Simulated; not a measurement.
# Cu2Pt2, r2SCAN: a self-consistent calculation at fixed positions

Program: an electronic-structure code (development build), plane waves with its own PAW datasets. The cell matches entry 5910049 of the Crystallography Open Database, at 1.029 times its volume per atom.

## Input

Lengths are in Å, energies in eV and positions fractional. Keys for the starting density, mixing and convergence are left out.

```yaml
crystal:
  lattice:
    - [3.76999057, 3.8056869, 0.0]
    - [-0.07173589, 3.76947572, 3.80551529]
    - [3.76999057, -0.03621118, 3.80551529]
  symmetry: { detect: false, time_reversal: true }
  atoms:
    - { symbol: Cu, position: [0.0, 0.0, 0.0], spin: 1.0 }
    - { symbol: Cu, position: [0.5, 0.5, 0.5], spin: 1.0 }
    - { symbol: Pt, position: [0.25, 0.25, 0.25] }
    - { symbol: Pt, position: [0.75, 0.75, 0.75] }
kpoints:
  mp_grid: { grid: [4, 4, 4], shift: [0.5, 0.5, 0.5] }
magnetization:
  spin_polarized: true
scf:
  occupations: { method: cold, width: 0.1021 }
  lower_state_search: standard
hamiltonian:
  pseudopotentials: { kind: paw }
  xc: r2scan
basis:
  ecutwfc: 500
```

## Result

- Free energy: -38327.9690 eV per cell, -9581.9923 eV per atom (its zero depends on the PAW datasets)
- Energy extrapolated to zero smearing: -38327.9743 eV per cell
- Valence electrons: 74
- k-points at the start of the run: 32
- Spin: collinear
- Total spin moment of the cell: about -0.3 μB

Electrons near each atom are the smooth valence density's integral over a sphere (radii in Å: Cu 1.40, Pt 1.40). The spheres may overlap, only waves up to 11 Å⁻¹ are summed, and the values aren't ionic charges. The spin moments are the program's own, from other spheres that don't overlap.

| Atom | Electrons | Spin moment, μB |
|---|---|---|
| Cu 1 | 17.80 | 0.02 |
| Cu 2 | 17.80 | 0.02 |
| Pt 3 | 16.51 | -0.16 |
| Pt 4 | 16.51 | -0.16 |

Long-wave Fourier components of the smooth valence density, as its integral over the cell times exp(-iG·r), in electrons:

| h k l | d, Å | Re | Im |
|---|---|---|---|
| 1 0 1 | 3.805 | 5.71 | 0.00 |
| 0 1 1 | 3.805 | 5.71 | 0.00 |
| 1 1 0 | 3.805 | 5.71 | 0.00 |
| 1 0 -1 | 2.704 | 47.3 | 0.00 |
| 1 -1 0 | 2.704 | 47.3 | 0.00 |
| 0 1 -1 | 2.704 | 47.3 | 0.00 |
| 1 1 2 | 2.678 | 46.9 | 0.00 |
| 2 1 1 | 2.678 | 46.9 | 0.00 |
| 1 2 1 | 2.678 | 46.9 | 0.00 |
| 0 0 2 | 2.204 | 9.56 | 0.00 |
| 2 0 0 | 2.204 | 9.56 | 0.00 |
| 0 2 0 | 2.204 | 9.56 | 0.00 |
| 2 2 2 | 2.176 | 9.65 | 0.00 |
| 2 0 2 | 1.903 | 34.0 | 0.00 |

This state isn't known to be the ground state.
